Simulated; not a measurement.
# H5Se8Ni, PBE: a self-consistent calculation at fixed positions

Program: an electronic-structure code (development build), plane waves with its own PAW datasets. The cell is a known structure type with other elements put in, at an estimated volume. It was generated, and needn't be a real material.

## Input

Lengths are in Å, energies in eV and positions fractional. Keys for the starting density, mixing and convergence are left out.

```yaml
crystal:
  lattice:
    - [0.0, 3.320088, 0.0]
    - [8.696769, -1.660044, 0.0]
    - [2.059744, 0.0, -8.18207]
  atoms:
    - { symbol: H, position: [0.154, 0.308, 0.5061] }
    - { symbol: H, position: [0.846, 0.692, 0.4939] }
    - { symbol: H, position: [0.7919, 0.5838, 0.849] }
    - { symbol: H, position: [0.2081, 0.4162, 0.151] }
    - { symbol: Se, position: [0.6606, 0.3212, 0.9993] }
    - { symbol: Se, position: [0.3394, 0.6788, 0.0007] }
    - { symbol: Se, position: [0.9268, 0.8536, 0.6767] }
    - { symbol: Se, position: [0.0732, 0.1464, 0.3233] }
    - { symbol: H, position: [0.5, 0.0, 0.5] }
    - { symbol: Se, position: [0.2584, 0.5168, 0.6618] }
    - { symbol: Se, position: [0.7416, 0.4832, 0.3382] }
    - { symbol: Se, position: [0.586, 0.172, 0.6838] }
    - { symbol: Se, position: [0.414, 0.828, 0.3162] }
    - { symbol: Ni, position: [0.0, 0.0, 0.0] }
kpoints:
  mp_grid: { grid: [6, 2, 3], shift: [0.5, 0.5, 0.0] }
magnetization:
  spin_polarized: false
scf:
  occupations: { method: fermi_dirac }
  lower_state_search: "off"
hamiltonian:
  pseudopotentials: { kind: paw }
  xc: pbe
basis:
  ecutwfc: 420
```

## Result

- Free energy: -49657.3092 eV per cell, -3546.9507 eV per atom (its zero depends on the PAW datasets)
- Energy extrapolated to zero smearing: -49657.0878 eV per cell
- Valence electrons: 151
- k-points at the start of the run: 18
- Spin: not polarised

Electrons near each atom are the smooth valence density's integral over a sphere (radii in Å: H 0.66, Se 1.40, Ni 1.38). The spheres may overlap, only waves up to 11 Å⁻¹ are summed, and the values aren't ionic charges.

| Atom | Electrons |
|---|---|
| H 1 | 0.45 |
| H 2 | 0.45 |
| H 3 | 0.46 |
| H 4 | 0.46 |
| Se 5 | 14.56 |
| Se 6 | 14.56 |
| Se 7 | 14.58 |
| Se 8 | 14.58 |
| H 9 | 0.46 |
| Se 10 | 14.56 |
| Se 11 | 14.56 |
| Se 12 | 14.57 |
| Se 13 | 14.57 |
| Ni 14 | 16.80 |

Long-wave Fourier components of the smooth valence density, as its integral over the cell times exp(-iG·r), in electrons:

| h k l | d, Å | Re | Im |
|---|---|---|---|
| 0 1 0 | 8.434 | 5.32 | 0.00 |
| 0 0 1 | 8.182 | 4.25 | 0.00 |
| 0 1 1 | 6.754 | 4.52 | 0.00 |
| 0 1 -1 | 5.265 | 5.29 | 0.00 |
| 0 2 0 | 4.217 | 3.63 | 0.00 |
| 0 2 1 | 4.188 | -1.49 | 0.00 |
| 0 1 2 | 4.094 | 0.08 | 0.00 |
| 0 0 2 | 4.091 | -1.44 | 0.00 |
| 0 2 -1 | 3.423 | -6.07 | 0.00 |
| 0 2 2 | 3.377 | 1.70 | 0.00 |
| 0 1 -2 | 3.372 | -2.02 | 0.00 |
| 1 0 0 | 3.258 | 2.02 | 0.00 |
| 1 -1 0 | 3.258 | 2.03 | 0.00 |
| 1 0 1 | 3.077 | 0.25 | 0.00 |

This state isn't known to be the ground state.
